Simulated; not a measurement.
# Se4MoZr, PBE +U: a self-consistent calculation at fixed positions

Program: an electronic-structure code (development build), plane waves with its own PAW datasets. The cell is a known structure type with other elements put in, at an estimated volume. It was generated, and needn't be a real material.

## Input

Lengths are in Å, energies in eV and positions fractional. Keys for the starting density, mixing and convergence are left out.

```yaml
crystal:
  lattice:
    - [6.096973, 0.0, 0.0]
    - [0.0, 3.667179, 0.0]
    - [0.0, 0.0, 6.196923]
  atoms:
    - { symbol: Se, position: [0.25, 0.0, 0.33] }
    - { symbol: Se, position: [0.75, 0.0, 0.67] }
    - { symbol: Mo, position: [0.0, 0.0, 0.0], spin: 2.0 }
    - { symbol: Se, position: [0.25, 0.5, 0.83] }
    - { symbol: Se, position: [0.75, 0.5, 0.17] }
    - { symbol: Zr, position: [0.0, 0.5, 0.5] }
kpoints:
  mp_grid: { grid: [3, 5, 3], shift: [0.0, 0.0, 0.5] }
magnetization:
  spin_polarized: true
scf:
  occupations: { method: fermi_dirac }
hamiltonian:
  pseudopotentials: { kind: paw }
  xc: pbe
  hubbard:
    sites: [{ species: Mo, l: d, u_eff: 2.5 }]
    projectors: all-electron-ortho-atomic
basis:
  ecutwfc: 420
```

## Result

- Free energy: -31018.3072 eV per cell, -5169.7179 eV per atom (its zero depends on the PAW datasets)
- Energy extrapolated to zero smearing: -31018.2786 eV per cell
- Valence electrons: 90
- k-points at the start of the run: 15
- Spin: collinear
- Total spin moment of the cell: about 2.1 μB

Electrons near each atom are the smooth valence density's integral over a sphere (radii in Å: Se 1.40, Mo 1.40, Zr 1.40). The spheres may overlap, only waves up to 11 Å⁻¹ are summed, and the values aren't ionic charges. The spin moments are the program's own, from other spheres that don't overlap.

| Atom | Electrons | Spin moment, μB |
|---|---|---|
| Se 1 | 15.18 | -0.07 |
| Se 2 | 15.18 | -0.07 |
| Mo 3 | 12.58 | 1.78 |
| Se 4 | 15.14 | -0.09 |
| Se 5 | 15.14 | -0.09 |
| Zr 6 | 10.24 | 0.04 |

Eigenvalues of the Hubbard occupation matrices (spin up; spin down):

- Mo 3 4d: 0.50 0.54 0.83 0.85 0.96; 0.13 0.17 0.18 0.40 0.42

Long-wave Fourier components of the smooth valence density, as its integral over the cell times exp(-iG·r), in electrons:

| h k l | d, Å | Re | Im |
|---|---|---|---|
| 0 0 1 | 6.197 | 2.07 | 0.00 |
| 1 0 0 | 6.097 | 21.6 | 0.00 |
| 1 0 1 | 4.346 | 2.01 | 0.00 |
| 1 0 -1 | 4.346 | 2.01 | 0.00 |
| 0 1 0 | 3.667 | 1.94 | 0.00 |
| 0 1 1 | 3.156 | -7.39 | 0.00 |
| 0 1 -1 | 3.156 | -7.39 | 0.00 |
| 1 1 0 | 3.143 | 1.86 | 0.00 |
| 1 -1 0 | 3.143 | 1.86 | 0.00 |
| 0 0 2 | 3.099 | -9.79 | 0.00 |
| 2 0 0 | 3.049 | -30.2 | 0.00 |
| 1 1 1 | 2.803 | -24.0 | 0.00 |
| 1 1 -1 | 2.803 | 48.9 | 0.00 |
| 1 -1 1 | 2.803 | -24.0 | 0.00 |

This state isn't known to be the ground state.
